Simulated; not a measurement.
# Br8Pt4Zn2, r2SCAN: a self-consistent calculation at fixed positions

Program: an electronic-structure code (development build), plane waves with its own PAW datasets. The cell is a known structure type with other elements put in, at an estimated volume. It was generated, and needn't be a real material.

## Input

Lengths are in Å, energies in eV and positions fractional. Keys for the starting density, mixing and convergence are left out.

```yaml
crystal:
  lattice:
    - [8.541987, 0.0, 0.0]
    - [0.0, 6.980109, 0.0]
    - [-2.188247, 0.0, 6.340734]
  atoms:
    - { symbol: Br, position: [0.9336, 0.25, 0.1073] }
    - { symbol: Br, position: [0.0664, 0.75, 0.8927] }
    - { symbol: Br, position: [0.3644, 0.25, 0.0759] }
    - { symbol: Br, position: [0.6356, 0.75, 0.9241] }
    - { symbol: Pt, position: [0.0438, 0.25, 0.7049] }
    - { symbol: Pt, position: [0.9562, 0.75, 0.2951] }
    - { symbol: Zn, position: [0.2064, 0.25, 0.2818] }
    - { symbol: Zn, position: [0.7936, 0.75, 0.7182] }
    - { symbol: Br, position: [0.2667, 0.5017, 0.5021] }
    - { symbol: Br, position: [0.7333, 0.0017, 0.4979] }
    - { symbol: Br, position: [0.7333, 0.4983, 0.4979] }
    - { symbol: Br, position: [0.2667, 0.9983, 0.5021] }
    - { symbol: Pt, position: [0.5751, 0.25, 0.7823] }
    - { symbol: Pt, position: [0.4249, 0.75, 0.2177] }
kpoints:
  mp_grid: { grid: [3, 3, 3], shift: [0.5, 0.5, 0.0] }
magnetization:
  spin_polarized: false
scf:
  occupations: { method: fermi_dirac, width: 0.0126 }
  lower_state_search: "off"
hamiltonian:
  pseudopotentials: { kind: paw }
  xc: r2scan
basis:
  ecutwfc: 500
```

## Result

- Free energy: -79134.2727 eV per cell, -5652.4481 eV per atom (its zero depends on the PAW datasets)
- Energy extrapolated to zero smearing: -79134.2607 eV per cell
- Valence electrons: 152
- k-points at the start of the run: 10
- Spin: not polarised

Electrons near each atom are the smooth valence density's integral over a sphere (radii in Å: Br 1.40, Pt 1.40, Zn 1.40). The spheres may overlap, only waves up to 11 Å⁻¹ are summed, and the values aren't ionic charges.

| Atom | Electrons |
|---|---|
| Br 1 | 6.12 |
| Br 2 | 6.12 |
| Br 3 | 6.13 |
| Br 4 | 6.13 |
| Pt 5 | 16.47 |
| Pt 6 | 16.47 |
| Zn 7 | 11.95 |
| Zn 8 | 11.95 |
| Br 9 | 6.08 |
| Br 10 | 6.08 |
| Br 11 | 6.08 |
| Br 12 | 6.08 |
| Pt 13 | 16.47 |
| Pt 14 | 16.47 |

Long-wave Fourier components of the smooth valence density, as its integral over the cell times exp(-iG·r), in electrons:

| h k l | d, Å | Re | Im |
|---|---|---|---|
| 1 0 0 | 8.075 | 9.08 | 0.00 |
| 0 0 1 | 6.341 | -10.4 | 0.00 |
| 1 0 -1 | 6.034 | 15.3 | 0.00 |
| 1 1 0 | 5.281 | -17.9 | 0.00 |
| 1 -1 0 | 5.281 | 17.9 | 0.00 |
| 0 1 1 | 4.693 | 25.6 | 0.00 |
| 0 1 -1 | 4.693 | -25.6 | 0.00 |
| 1 1 -1 | 4.565 | 11.4 | 0.00 |
| 1 -1 -1 | 4.565 | -11.4 | 0.00 |
| 1 0 1 | 4.346 | -34.6 | 0.00 |
| 2 0 -1 | 4.058 | -12.8 | 0.00 |
| 2 0 0 | 4.037 | 10.5 | 0.00 |
| 1 1 1 | 3.689 | -0.80 | 0.00 |
| 1 -1 1 | 3.689 | 0.80 | 0.00 |

This state isn't known to be the ground state.
